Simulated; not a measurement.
# Pd3BiO4, PBE +U with spin-orbit coupling: a self-consistent calculation at fixed positions

Program: an electronic-structure code (development build), plane waves with its own PAW datasets. The cell is a known structure type with other elements put in, at an estimated volume. It was generated, and needn't be a real material.

## Input

Lengths are in Å, energies in eV and positions fractional. Keys for the starting density, mixing and convergence are left out.

```yaml
crystal:
  lattice:
    - [0.0, 4.948385, 0.0]
    - [4.948385, 0.0, 0.0]
    - [2.474192, 2.474192, -4.833159]
  atoms:
    - { symbol: Pd, position: [0.5, 0.5, 0.0], spin: 1, spin_axis: [0.0, 1.0, 0.0] }
    - { symbol: Bi, position: [0.0, 0.0, 0.0] }
    - { symbol: Pd, position: [0.25, 0.75, 0.5], spin: 1, spin_axis: [0.0, 1.0, 0.0] }
    - { symbol: Pd, position: [0.75, 0.25, 0.5], spin: 1, spin_axis: [0.0, 1.0, 0.0] }
    - { symbol: O, position: [0.0989, 0.7005, 0.2006] }
    - { symbol: O, position: [0.2995, 0.2995, 0.7994] }
    - { symbol: O, position: [0.7005, 0.0989, 0.2006] }
    - { symbol: O, position: [0.9011, 0.9011, 0.7994] }
kpoints:
  mp_grid: { grid: [4, 4, 4], shift: [0.0, 0.0, 0.0] }
magnetization:
  noncollinear: true
  spin_orbit: true
scf:
  occupations: { method: fermi_dirac }
hamiltonian:
  pseudopotentials: { kind: paw_fr }
  xc: pbe
  hubbard:
    sites: [{ species: Pd, l: d, u_eff: 2.26 }]
    projectors: all-electron-ortho-atomic
basis:
  ecutwfc: 420
```

## Result

- Free energy: -35611.6236 eV per cell, -4451.4529 eV per atom (its zero depends on the PAW datasets)
- Energy extrapolated to zero smearing: -35611.6113 eV per cell
- Valence electrons: 93
- k-points at the start of the run: 64 (the crystal's symmetry wasn't imposed)
- Spin: spinor wavefunctions
- Total spin moment of the cell: about (0.4, 0.7, 0.0) μB

Electrons near each atom are the smooth valence density's integral over a sphere (radii in Å: Pd 1.40, Bi 1.40, O 0.95). The spheres may overlap, only waves up to 11 Å⁻¹ are summed, and the values aren't ionic charges. The spin moments are the program's own, under a smooth weight round each atom that overlaps its neighbours', so an atom can show some of a neighbour's spin and they needn't add up to the total.

| Atom | Electrons | Spin moment (x, y, z), μB |
|---|---|---|
| Pd 1 | 16.96 | 0.31, 0.54, 0.02 |
| Bi 2 | 15.96 | 0.01, 0.02, 0.00 |
| Pd 3 | 16.97 | -0.03, 0.01, 0.00 |
| Pd 4 | 16.97 | 0.01, -0.02, 0.00 |
| O 5 | 5.93 | 0.01, 0.03, -0.01 |
| O 6 | 5.93 | 0.04, 0.05, 0.03 |
| O 7 | 5.93 | 0.01, 0.03, 0.01 |
| O 8 | 5.93 | 0.04, 0.05, -0.03 |

Eigenvalues of the Hubbard occupation matrices (spin and orbital together):

- Pd 1 4d: 0.23 0.97 0.98 0.98 0.98 0.98 0.99 0.99 0.99 0.99
- Pd 3 4d: 0.19 0.98 0.98 0.98 0.98 0.98 0.99 0.99 1.00 1.00
- Pd 4 4d: 0.19 0.97 0.98 0.98 0.98 0.98 0.99 0.99 1.00 1.00

Long-wave Fourier components of the smooth valence density, as its integral over the cell times exp(-iG·r), in electrons:

| h k l | d, Å | Re | Im |
|---|---|---|---|
| 0 0 1 | 4.833 | 2.69 | 0.00 |
| 0 1 0 | 4.405 | 1.42 | 0.00 |
| 1 0 0 | 4.405 | 1.42 | 0.00 |
| 0 1 1 | 4.405 | 1.42 | 0.00 |
| 1 0 1 | 4.405 | 1.42 | 0.00 |
| 1 -1 0 | 3.499 | -1.98 | 0.00 |
| 1 1 1 | 3.499 | -1.98 | 0.00 |
| 1 1 0 | 2.834 | 41.2 | 14.9 |
| 1 -1 1 | 2.834 | 41.2 | 14.9 |
| 1 -1 -1 | 2.834 | 41.2 | -14.9 |
| 1 1 2 | 2.834 | 41.2 | -14.9 |
| 0 1 -1 | 2.700 | -5.29 | 0.00 |
| 1 0 -1 | 2.700 | -5.29 | 0.00 |
| 0 1 2 | 2.700 | -5.29 | 0.00 |

This state isn't known to be the ground state.
